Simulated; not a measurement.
# Se12Sn3Cd3Cu6, PBE +U: a self-consistent calculation at fixed positions

Program: an electronic-structure code (development build), plane waves with its own PAW datasets. The cell is a slab in vacuum. It was generated, and needn't be a real material.

## Input

Lengths are in Å, energies in eV and positions fractional. Keys for the starting density, mixing and convergence are left out.

```yaml
crystal:
  lattice:
    - [5.881778, 0.0, 0.0]
    - [-0.069784, -5.717479, 0.0]
    - [0.0, 0.0, 28.961939]
  atoms:
    - { symbol: Se, position: [0.44889, 0.466071, 0.023402] }
    - { symbol: Se, position: [0.947282, 0.944138, 0.218715] }
    - { symbol: Se, position: [0.420302, 0.422749, 0.417309] }
    - { symbol: Se, position: [0.448903, 0.92948, 0.132005] }
    - { symbol: Se, position: [0.929947, 0.419389, 0.328843] }
    - { symbol: Se, position: [0.425199, 0.892828, 0.528635] }
    - { symbol: Se, position: [0.925738, 0.940799, 0.022348] }
    - { symbol: Se, position: [0.429628, 0.417509, 0.219408] }
    - { symbol: Se, position: [0.903634, 0.898724, 0.416257] }
    - { symbol: Se, position: [0.921455, 0.444353, 0.128859] }
    - { symbol: Se, position: [0.409691, 0.929231, 0.326019] }
    - { symbol: Se, position: [0.894823, 0.424324, 0.524898] }
    - { symbol: Sn, position: [0.676351, 0.681436, 0.075913] }
    - { symbol: Sn, position: [0.176909, 0.176683, 0.272201] }
    - { symbol: Sn, position: [0.655373, 0.658651, 0.470841] }
    - { symbol: Cd, position: [0.184547, 0.189006, 0.074584] }
    - { symbol: Cd, position: [0.698734, 0.67739, 0.275133] }
    - { symbol: Cd, position: [0.168521, 0.153434, 0.468555] }
    - { symbol: Cu, position: [0.688174, 0.183185, 0.173518], spin: 1.0 }
    - { symbol: Cu, position: [0.166132, 0.661011, 0.367851], spin: 1.0 }
    - { symbol: Cu, position: [0.670892, 0.151442, 0.566275], spin: 1.0 }
    - { symbol: Cu, position: [0.176984, 0.671731, 0.173654], spin: 1.0 }
    - { symbol: Cu, position: [0.675988, 0.158675, 0.372344], spin: 1.0 }
    - { symbol: Cu, position: [0.16626, 0.666815, 0.567722], spin: 1.0 }
kpoints:
  mp_grid: { grid: [3, 3, 1], shift: [0.0, 0.0, 0.0] }
magnetization:
  spin_polarized: true
scf:
  occupations: { method: gaussian, width: 0.226 }
hamiltonian:
  pseudopotentials: { kind: paw }
  xc: pbe
  hubbard:
    sites: [{ species: Cu, l: d, u_eff: 6.6 }]
    projectors: all-electron-ortho-atomic
basis:
  ecutwfc: 420
```

## Result

- Free energy: -148217.7451 eV per cell, -6175.7394 eV per atom (its zero depends on the PAW datasets)
- Energy extrapolated to zero smearing: -148217.6702 eV per cell
- Valence electrons: 408
- k-points at the start of the run: 5
- Spin: collinear, with every site's spin moment under 0.01 μB

Electrons near each atom are the smooth valence density's integral over a sphere (radii in Å: Se 1.40, Sn 1.40, Cd 1.40, Cu 1.40). The spheres may overlap, only waves up to 11 Å⁻¹ are summed, and the values aren't ionic charges.

| Atom | Electrons |
|---|---|
| Se 1 | 15.02 |
| Se 2 | 15.17 |
| Se 3 | 15.16 |
| Se 4 | 15.13 |
| Se 5 | 15.22 |
| Se 6 | 15.18 |
| Se 7 | 14.91 |
| Se 8 | 15.11 |
| Se 9 | 15.14 |
| Se 10 | 15.18 |
| Se 11 | 15.15 |
| Se 12 | 15.13 |
| Sn 13 | 12.41 |
| Sn 14 | 12.37 |
| Sn 15 | 12.40 |
| Cd 16 | 18.75 |
| Cd 17 | 18.76 |
| Cd 18 | 18.71 |
| Cu 19 | 18.71 |
| Cu 20 | 18.73 |
| Cu 21 | 18.37 |
| Cu 22 | 18.63 |
| Cu 23 | 18.62 |
| Cu 24 | 18.35 |

Long-wave Fourier components of the smooth valence density, as its integral over the cell times exp(-iG·r), in electrons:

| h k l | d, Å | Re | Im |
|---|---|---|---|
| 0 0 1 | 28.962 | -65.5 | -199 |
| 0 0 2 | 14.481 | 46.3 | -35.2 |
| 0 0 3 | 9.654 | -36.6 | -23.0 |
| 0 0 4 | 7.240 | 0.11 | -43.2 |
| 1 0 0 | 5.881 | 3.50 | 0.82 |
| 0 0 5 | 5.792 | 20.1 | 35.3 |
| 1 0 1 | 5.764 | 2.15 | -3.76 |
| 1 0 -1 | 5.764 | -2.47 | 1.92 |
| 0 1 0 | 5.718 | 0.96 | 0.09 |
| 0 1 1 | 5.609 | -2.10 | -1.33 |
| 0 1 -1 | 5.609 | -2.08 | -5.26 |
| 1 0 2 | 5.449 | -1.88 | -5.27 |
| 1 0 -2 | 5.449 | 1.90 | -7.58 |
| 0 1 2 | 5.318 | 1.34 | -6.98 |

This state isn't known to be the ground state.
